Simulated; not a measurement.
# MnPdSb, PBE: a self-consistent calculation at fixed positions

Program: an electronic-structure code (development build), plane waves with its own PAW datasets. The cell is a known structure type with other elements put in, then strained and with its atoms displaced. It was generated, and needn't be a real material.

## Input

Lengths are in Å, energies in eV and positions fractional. Keys for the starting density, mixing and convergence are left out.

```yaml
crystal:
  lattice:
    - [0.035984, 3.137176, 3.137635]
    - [3.115887, 0.027149, 3.14647]
    - [3.17491, 3.205034, -0.031874]
  atoms:
    - { symbol: Mn, position: [0.506752, 0.504375, 0.453432] }
    - { symbol: Pd, position: [0.185247, 0.261623, 0.337748] }
    - { symbol: Sb, position: [0.967085, 0.043146, 0.951848] }
kpoints:
  mp_grid: { grid: [5, 5, 5], shift: [0.0, 0.0, 0.5] }
magnetization:
  spin_polarized: false
scf:
  occupations: { method: fermi_dirac }
  lower_state_search: "off"
hamiltonian:
  pseudopotentials: { kind: paw }
  xc: pbe
basis:
  ecutwfc: 420
```

## Result

- Free energy: -17353.7270 eV per cell, -5784.5757 eV per atom (its zero depends on the PAW datasets)
- Energy extrapolated to zero smearing: -17353.5912 eV per cell
- Valence electrons: 48
- k-points at the start of the run: 63
- Spin: not polarised

Electrons near each atom are the smooth valence density's integral over a sphere (radii in Å: Mn 1.40, Pd 1.40, Sb 1.40). The spheres may overlap, only waves up to 11 Å⁻¹ are summed, and the values aren't ionic charges.

| Atom | Electrons |
|---|---|
| Mn 1 | 14.21 |
| Pd 2 | 17.61 |
| Sb 3 | 13.24 |

Long-wave Fourier components of the smooth valence density, as its integral over the cell times exp(-iG·r), in electrons:

| h k l | d, Å | Re | Im |
|---|---|---|---|
| 0 0 1 | 3.696 | -8.32 | -11.6 |
| 1 1 1 | 3.646 | 1.56 | 12.8 |
| 0 1 0 | 3.604 | -2.65 | -15.5 |
| 1 0 0 | 3.591 | 3.67 | -9.46 |
| 1 1 0 | 3.158 | 8.42 | -5.34 |
| 1 0 1 | 3.156 | 6.41 | 8.89 |
| 0 1 1 | 3.126 | 9.65 | 10.2 |
| 1 1 2 | 2.255 | 19.2 | 1.52 |
| 0 1 -1 | 2.247 | 21.2 | -2.23 |
| 1 0 -1 | 2.229 | 19.3 | 3.65 |
| 2 1 1 | 2.218 | 22.5 | 5.93 |
| 1 2 1 | 2.214 | 22.9 | -1.03 |
| 1 -1 0 | 2.188 | 21.4 | 6.72 |
| 1 0 2 | 1.926 | 2.14 | 5.55 |

This state isn't known to be the ground state.
